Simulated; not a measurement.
# Cs2Zr2Cu2Se6, r2SCAN: a self-consistent calculation at fixed positions

Program: an electronic-structure code (development build), plane waves with its own PAW datasets. The cell matches entry 4320319 of the Crystallography Open Database, at 0.988 times its volume per atom.

## Input

Lengths are in Å, energies in eV and positions fractional. Keys for the starting density, mixing and convergence are left out.

```yaml
crystal:
  lattice:
    - [3.887126, 0.0, 0.0]
    - [1.943563, -7.888286, 0.0]
    - [0.0, 0.0, -10.173454]
  atoms:
    - { symbol: Cs, position: [0.74457, 0.51086, 0.75] }
    - { symbol: Cs, position: [0.25543, 0.48914, 0.25] }
    - { symbol: Zr, position: [0.0, 0.0, 0.0] }
    - { symbol: Zr, position: [0.0, 0.0, 0.5] }
    - { symbol: Cu, position: [0.46521, 0.06958, 0.75] }
    - { symbol: Cu, position: [0.53479, 0.93042, 0.25] }
    - { symbol: Se, position: [0.38538, 0.22924, 0.9511] }
    - { symbol: Se, position: [0.61462, 0.77076, 0.4511] }
    - { symbol: Se, position: [0.61462, 0.77076, 0.0489] }
    - { symbol: Se, position: [0.38538, 0.22924, 0.5489] }
    - { symbol: Se, position: [0.05833, 0.88334, 0.75] }
    - { symbol: Se, position: [0.94167, 0.11666, 0.25] }
kpoints:
  mp_grid: { grid: [5, 3, 2], shift: [0.5, 0.0, 0.5] }
magnetization:
  spin_polarized: false
scf:
  occupations: { method: fermi_dirac, width: 0.0442 }
  lower_state_search: "off"
hamiltonian:
  pseudopotentials: { kind: paw }
  xc: r2scan
basis:
  ecutwfc: 500
```

## Result

- Free energy: -65909.2402 eV per cell, -5492.4367 eV per atom (its zero depends on the PAW datasets)
- Energy extrapolated to zero smearing: -65909.2402 eV per cell
- Valence electrons: 176
- k-points at the start of the run: 8
- Spin: not polarised

Electrons near each atom are the smooth valence density's integral over a sphere (radii in Å: Cs 1.40, Zr 1.40, Cu 1.40, Se 1.40). The spheres may overlap, only waves up to 11 Å⁻¹ are summed, and the values aren't ionic charges.

| Atom | Electrons |
|---|---|
| Cs 1 | 6.71 |
| Cs 2 | 6.71 |
| Zr 3 | 9.91 |
| Zr 4 | 9.91 |
| Cu 5 | 18.71 |
| Cu 6 | 18.71 |
| Se 7 | 15.19 |
| Se 8 | 15.19 |
| Se 9 | 15.19 |
| Se 10 | 15.19 |
| Se 11 | 15.27 |
| Se 12 | 15.27 |

Long-wave Fourier components of the smooth valence density, as its integral over the cell times exp(-iG·r), in electrons:

| h k l | d, Å | Re | Im |
|---|---|---|---|
| 0 1 0 | 7.888 | 69.3 | 0.00 |
| 0 1 1 | 6.234 | 12.1 | 0.00 |
| 0 1 -1 | 6.234 | -12.1 | 0.00 |
| 0 0 2 | 5.087 | -10.5 | 0.00 |
| 0 1 2 | 4.275 | -17.8 | 0.00 |
| 0 1 -2 | 4.275 | -17.8 | 0.00 |
| 0 2 0 | 3.944 | -1.72 | 0.00 |
| 1 0 0 | 3.774 | -31.0 | 0.00 |
| 1 1 0 | 3.774 | -31.0 | 0.00 |
| 0 2 1 | 3.677 | 4.69 | 0.00 |
| 0 2 -1 | 3.677 | -4.69 | 0.00 |
| 1 0 1 | 3.539 | 17.0 | 0.00 |
| 1 0 -1 | 3.539 | -17.0 | 0.00 |
| 1 1 1 | 3.539 | -17.0 | 0.00 |

This state isn't known to be the ground state.
